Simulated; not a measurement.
# TlSe, PBE: a self-consistent calculation at fixed positions

Program: an electronic-structure code (development build), plane waves with its own PAW datasets. The cell is a known structure type with other elements put in, at an estimated volume. It was generated, and needn't be a real material.

## Input

Lengths are in Å, energies in eV and positions fractional. Keys for the starting density, mixing and convergence are left out.

```yaml
crystal:
  lattice:
    - [0.0, 3.031856, 3.031856]
    - [3.031856, 0.0, 3.031856]
    - [3.031856, 3.031856, 0.0]
  atoms:
    - { symbol: Tl, position: [0.0, 0.0, 0.0] }
    - { symbol: Se, position: [0.5, 0.5, 0.5] }
kpoints:
  mp_grid: { grid: [5, 5, 5], shift: [0.0, 0.0, 0.0] }
magnetization:
  spin_polarized: false
scf:
  occupations: { method: fermi_dirac }
  lower_state_search: "off"
hamiltonian:
  pseudopotentials: { kind: paw }
  xc: pbe
basis:
  ecutwfc: 420
```

## Result

- Free energy: -16913.6970 eV per cell, -8456.8485 eV per atom (its zero depends on the PAW datasets)
- Energy extrapolated to zero smearing: -16913.6730 eV per cell
- Valence electrons: 29
- k-points at the start of the run: 10
- Spin: not polarised

Electrons near each atom are the smooth valence density's integral over a sphere (radii in Å: Tl 1.40, Se 1.40). The spheres may overlap, only waves up to 11 Å⁻¹ are summed, and the values aren't ionic charges.

| Atom | Electrons |
|---|---|
| Tl 1 | 11.16 |
| Se 2 | 14.87 |

Long-wave Fourier components of the smooth valence density, as the integral over the cell of the density times exp(-iG·r), in electrons:

| h k l | d, Å | Re | Im |
|---|---|---|---|
| 0 0 1 | 3.501 | -3.93 | 0.00 |
| 0 1 0 | 3.501 | -3.93 | 0.00 |
| 1 0 0 | 3.501 | -3.93 | 0.00 |
| 1 1 1 | 3.501 | -3.93 | 0.00 |
| 0 1 1 | 3.032 | 17.9 | 0.00 |
| 1 0 1 | 3.032 | 17.9 | 0.00 |
| 1 1 0 | 3.032 | 17.9 | 0.00 |
| 0 1 -1 | 2.144 | 12.6 | 0.00 |
| 1 0 -1 | 2.144 | 12.6 | 0.00 |
| 1 1 2 | 2.144 | 12.6 | 0.00 |
| 1 2 1 | 2.144 | 12.6 | 0.00 |
| 1 -1 0 | 2.144 | 12.6 | 0.00 |
| 2 1 1 | 2.144 | 12.6 | 0.00 |
| 1 1 -1 | 1.828 | -3.86 | 0.00 |

This state isn't known to be the ground state.
